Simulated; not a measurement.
# SnCl2Br6, PBE: a self-consistent calculation at fixed positions

Program: an electronic-structure code (development build), plane waves with its own PAW datasets. The cell is a known structure type with other elements put in, then strained and with its atoms displaced. It was generated, and needn't be a real material.

## Input

Lengths are in Å, energies in eV and positions fractional. Keys for the starting density, mixing and convergence are left out.

```yaml
crystal:
  lattice:
    - [-0.006212, 5.096849, 5.121525]
    - [5.250919, 0.059101, 5.056212]
    - [5.253285, 5.033902, 0.056736]
  atoms:
    - { symbol: Sn, position: [0.993879, 0.022309, 0.990533] }
    - { symbol: Cl, position: [0.260122, 0.24132, 0.261353] }
    - { symbol: Cl, position: [0.737357, 0.736267, 0.777477] }
    - { symbol: Br, position: [0.7612, 0.233665, 0.238805] }
    - { symbol: Br, position: [0.25431, 0.736125, 0.25173] }
    - { symbol: Br, position: [0.230249, 0.772213, 0.764801] }
    - { symbol: Br, position: [0.73959, 0.236299, 0.757571] }
    - { symbol: Br, position: [0.244431, 0.230805, 0.76056] }
    - { symbol: Br, position: [0.787347, 0.764152, 0.212604] }
kpoints:
  mp_grid: { grid: [3, 3, 3], shift: [0.0, 0.5, 0.5] }
magnetization:
  spin_polarized: false
scf:
  occupations: { method: fermi_dirac }
  lower_state_search: "off"
hamiltonian:
  pseudopotentials: { kind: paw }
  xc: pbe
basis:
  ecutwfc: 420
```

## Result

- Free energy: -24880.6042 eV per cell, -2764.5116 eV per atom (its zero depends on the PAW datasets)
- Energy extrapolated to zero smearing: -24880.3226 eV per cell
- Valence electrons: 70
- k-points at the start of the run: 14
- Spin: not polarised

Electrons near each atom are the smooth valence density's integral over a sphere (radii in Å: Sn 1.40, Cl 1.28, Br 1.40). The spheres may overlap, only waves up to 11 Å⁻¹ are summed, and the values aren't ionic charges.

| Atom | Electrons |
|---|---|
| Sn 1 | 12.69 |
| Cl 2 | 5.92 |
| Cl 3 | 5.92 |
| Br 4 | 6.02 |
| Br 5 | 5.92 |
| Br 6 | 5.96 |
| Br 7 | 6.01 |
| Br 8 | 6.10 |
| Br 9 | 6.06 |

Long-wave Fourier components of the smooth valence density, as its integral over the cell times exp(-iG·r), in electrons:

| h k l | d, Å | Re | Im |
|---|---|---|---|
| 1 0 0 | 5.959 | 13.0 | 0.31 |
| 1 1 1 | 5.949 | 14.0 | -0.54 |
| 0 0 1 | 5.858 | 15.0 | 0.76 |
| 0 1 0 | 5.855 | 13.9 | -1.66 |
| 0 1 1 | 5.255 | 10.4 | 1.58 |
| 1 1 0 | 5.059 | 10.3 | -0.01 |
| 1 0 1 | 5.035 | 10.0 | 2.43 |
| 1 0 -1 | 3.648 | 10.8 | 2.32 |
| 1 2 1 | 3.642 | 10.4 | -0.21 |
| 1 -1 0 | 3.637 | 10.3 | 0.45 |
| 1 1 2 | 3.634 | 10.3 | -0.89 |
| 2 1 1 | 3.613 | 10.5 | -0.14 |
| 0 1 -1 | 3.526 | 10.1 | -0.62 |
| 1 -1 -1 | 3.155 | 8.00 | 0.68 |

This state isn't known to be the ground state.
